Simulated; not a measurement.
# LiK2Se2, a composed functional: a self-consistent calculation at fixed positions

Program: an electronic-structure code (development build), plane waves with its own PAW datasets. The cell is a crystal's, with a point defect. It was generated, and needn't be a real material.

## Input

Lengths are in Å, energies in eV and positions fractional. Keys for the starting density, mixing and convergence are left out.

```yaml
crystal:
  lattice:
    - [4.421734, -0.041522, -0.030683]
    - [-0.041522, 4.391791, -0.03546]
    - [-0.049187, -0.056845, 7.348237]
  atoms:
    - { symbol: Li, position: [0.281705, 0.763246, 0.992488] }
    - { symbol: K, position: [0.285622, 0.280641, 0.616896] }
    - { symbol: K, position: [0.733569, 0.751386, 0.336158] }
    - { symbol: Se, position: [0.272614, 0.237823, 0.207109] }
    - { symbol: Se, position: [0.765938, 0.834773, 0.820154] }
kpoints:
  mp_grid: { grid: [4, 4, 3], shift: [0.5, 0.0, 0.5] }
magnetization:
  spin_polarized: false
scf:
  occupations: { method: fermi_dirac }
  lower_state_search: "off"
hamiltonian:
  pseudopotentials: { kind: paw }
  xc:
    exchange: { pbe: { weight: 1.0, kappa: 1.004, mu: 0.1418 } }
    correlation: lda
basis:
  ecutwfc: 420
```

## Result

- Free energy: -14223.0300 eV per cell, -2844.6060 eV per atom (its zero depends on the PAW datasets)
- Energy extrapolated to zero smearing: -14222.9490 eV per cell
- Valence electrons: 53
- k-points at the start of the run: 24
- Spin: not polarised

Electrons near each atom are the smooth valence density's integral over a sphere (radii in Å: Li 1.40, K 1.40, Se 1.40). The spheres may overlap, only waves up to 11 Å⁻¹ are summed, and the values aren't ionic charges.

| Atom | Electrons |
|---|---|
| Li 1 | 2.71 |
| K 2 | 7.87 |
| K 3 | 7.88 |
| Se 4 | 14.99 |
| Se 5 | 14.92 |

Long-wave Fourier components of the smooth valence density, as its integral over the cell times exp(-iG·r), in electrons:

| h k l | d, Å | Re | Im |
|---|---|---|---|
| 0 0 1 | 7.347 | 3.20 | -2.27 |
| 1 0 0 | 4.421 | -3.14 | -1.98 |
| 0 1 0 | 4.391 | 6.80 | 0.47 |
| 1 0 -1 | 3.811 | 15.1 | -1.18 |
| 0 1 -1 | 3.796 | 16.7 | 0.59 |
| 1 0 1 | 3.765 | -13.1 | 3.72 |
| 0 1 1 | 3.743 | -8.83 | 8.59 |
| 0 0 2 | 3.674 | -18.7 | 2.74 |
| 1 -1 0 | 3.145 | 29.9 | 2.89 |
| 1 1 0 | 3.086 | -28.2 | 8.39 |
| 1 -1 1 | 2.893 | -6.87 | -0.97 |
| 1 -1 -1 | 2.890 | 4.57 | 3.55 |
| 1 1 -1 | 2.867 | 7.80 | -2.65 |
| 1 0 -2 | 2.845 | 22.5 | -4.28 |

This state isn't known to be the ground state.
